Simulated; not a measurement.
# HEu, PBEsol: a self-consistent calculation at fixed positions

Program: an electronic-structure code (development build), plane waves with its own PAW datasets. The system is an isolated atom, molecule or cluster in a periodic box.

## Input

Lengths are in Å, energies in eV and positions fractional. Keys for the starting density, mixing and convergence are left out.

```yaml
crystal:
  lattice:
    - [12.251409, 0.0, 0.0]
    - [0.0, 12.039779, 0.0]
    - [0.0, 0.0, 12.920336]
  atoms:
    - { symbol: H, position: [0.559966398, 0.453465879, 0.425109957], spin: 1.0 }
    - { symbol: Eu, position: [0.440033602, 0.546534121, 0.574890043], spin: 7.0 }
kpoints:
  mp_grid: { grid: [1, 1, 1], shift: [0.0, 0.0, 0.0] }
magnetization:
  spin_polarized: true
scf:
  occupations: { method: fermi_dirac }
hamiltonian:
  pseudopotentials: { kind: paw }
  xc: pbesol
basis:
  ecutwfc: 420
```

## Result

- Free energy: -8677.0325 eV per cell, -4338.5162 eV per atom (its zero depends on the PAW datasets)
- Energy extrapolated to zero smearing: -8677.0282 eV per cell
- Valence electrons: 18
- k-points at the start of the run: 1
- Spin: collinear
- Total spin moment of the cell: about 8.0 μB

Electrons near each atom are the smooth valence density's integral over a sphere (radii in Å: H 0.66, Eu 1.40). The spheres may overlap, only waves up to 11 Å⁻¹ are summed, and the values aren't ionic charges. The spin moments are the program's own, from other spheres that don't overlap.

| Atom | Electrons | Spin moment, μB |
|---|---|---|
| H 1 | 0.53 | 0.10 |
| Eu 2 | 14.71 | 6.90 |

Long-wave Fourier components of the smooth valence density, as its integral over the cell times exp(-iG·r), in electrons:

| h k l | d, Å | Re | Im |
|---|---|---|---|
| 0 0 1 | 12.920 | -15.4 | 6.63 |
| 1 0 0 | 12.251 | -16.0 | -5.36 |
| 0 1 0 | 12.040 | -16.5 | 4.19 |
| 1 0 1 | 8.890 | 16.5 | -1.32 |
| 1 0 -1 | 8.890 | 10.9 | 10.5 |
| 0 1 1 | 8.808 | 12.0 | -9.67 |
| 0 1 -1 | 8.808 | 16.3 | 2.48 |
| 1 1 0 | 8.587 | 16.5 | 1.18 |
| 1 -1 0 | 8.587 | 12.9 | 8.65 |
| 1 1 1 | 7.152 | -14.8 | 5.08 |
| 1 1 -1 | 7.152 | -13.6 | -7.10 |
| 1 -1 1 | 7.152 | -15.6 | -2.66 |
| 1 -1 -1 | 7.152 | -6.60 | -12.2 |
| 0 0 2 | 6.460 | 9.15 | -10.6 |

This state isn't known to be the ground state.
